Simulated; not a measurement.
# O7SrNb2Li2, r2SCAN: a self-consistent calculation at fixed positions

Program: an electronic-structure code (development build), plane waves with its own PAW datasets. The cell matches entry 7221012 of the Crystallography Open Database, at 1.005 times its volume per atom.

## Input

Lengths are in Å, energies in eV and positions fractional. Keys for the starting density, mixing and convergence are left out.

```yaml
crystal:
  lattice:
    - [-2.801219, 2.804925, 0.0]
    - [2.801219, 0.0, 9.019247]
    - [2.801219, 2.804925, 0.0]
  atoms:
    - { symbol: O, position: [0.2855, 0.571, 0.7145] }
    - { symbol: O, position: [0.7145, 0.429, 0.2855] }
    - { symbol: Sr, position: [0.0, 0.0, 0.0] }
    - { symbol: O, position: [0.5, 0.0, 0.5] }
    - { symbol: Nb, position: [0.38456, 0.76912, 0.61544] }
    - { symbol: Nb, position: [0.61544, 0.23088, 0.38456] }
    - { symbol: Li, position: [0.25, 0.5, 0.25] }
    - { symbol: Li, position: [0.75, 0.5, 0.75] }
    - { symbol: O, position: [0.1073, 0.2146, 0.3927] }
    - { symbol: O, position: [0.3927, 0.7854, 0.1073] }
    - { symbol: O, position: [0.8927, 0.7854, 0.6073] }
    - { symbol: O, position: [0.6073, 0.2146, 0.8927] }
kpoints:
  mp_grid: { grid: [5, 2, 5], shift: [0.0, 0.0, 0.0] }
magnetization:
  spin_polarized: false
scf:
  occupations: { method: fermi_dirac }
  lower_state_search: "off"
hamiltonian:
  pseudopotentials: { kind: paw }
  xc: r2scan
basis:
  ecutwfc: 500
```

## Result

- Free energy: -17089.2834 eV per cell, -1424.1070 eV per atom (its zero depends on the PAW datasets)
- Energy extrapolated to zero smearing: -17089.2834 eV per cell
- Valence electrons: 84
- k-points at the start of the run: 18
- Spin: not polarised

Electrons near each atom are the smooth valence density's integral over a sphere (radii in Å: O 0.95, Sr 1.40, Nb 1.40, Li 1.40). The spheres may overlap, only waves up to 11 Å⁻¹ are summed, and the values aren't ionic charges.

| Atom | Electrons |
|---|---|
| O 1 | 5.85 |
| O 2 | 5.85 |
| Sr 3 | 8.02 |
| O 4 | 5.79 |
| Nb 5 | 12.30 |
| Nb 6 | 12.30 |
| Li 7 | 3.10 |
| Li 8 | 3.10 |
| O 9 | 5.81 |
| O 10 | 5.81 |
| O 11 | 5.81 |
| O 12 | 5.81 |

Long-wave Fourier components of the smooth valence density, as the integral over the cell of the density times exp(-iG·r), in electrons:

| h k l | d, Å | Re | Im |
|---|---|---|---|
| 0 1 0 | 9.019 | 6.71 | 0.00 |
| 0 2 0 | 4.510 | -13.9 | 0.00 |
| 0 0 1 | 3.872 | -13.9 | 0.00 |
| 0 1 1 | 3.872 | -13.9 | 0.00 |
| 1 0 0 | 3.872 | -13.9 | 0.00 |
| 1 -1 0 | 3.872 | -13.9 | 0.00 |
| 0 1 -1 | 3.310 | 14.5 | 0.00 |
| 0 2 1 | 3.310 | 14.5 | 0.00 |
| 1 1 0 | 3.310 | 14.5 | 0.00 |
| 1 -2 0 | 3.310 | 14.5 | 0.00 |
| 0 3 0 | 3.006 | -12.5 | 0.00 |
| 1 0 1 | 2.805 | 8.66 | 0.00 |
| 1 -1 -1 | 2.801 | 8.64 | 0.00 |
| 1 -1 1 | 2.678 | 1.79 | 0.00 |

This state isn't known to be the ground state.
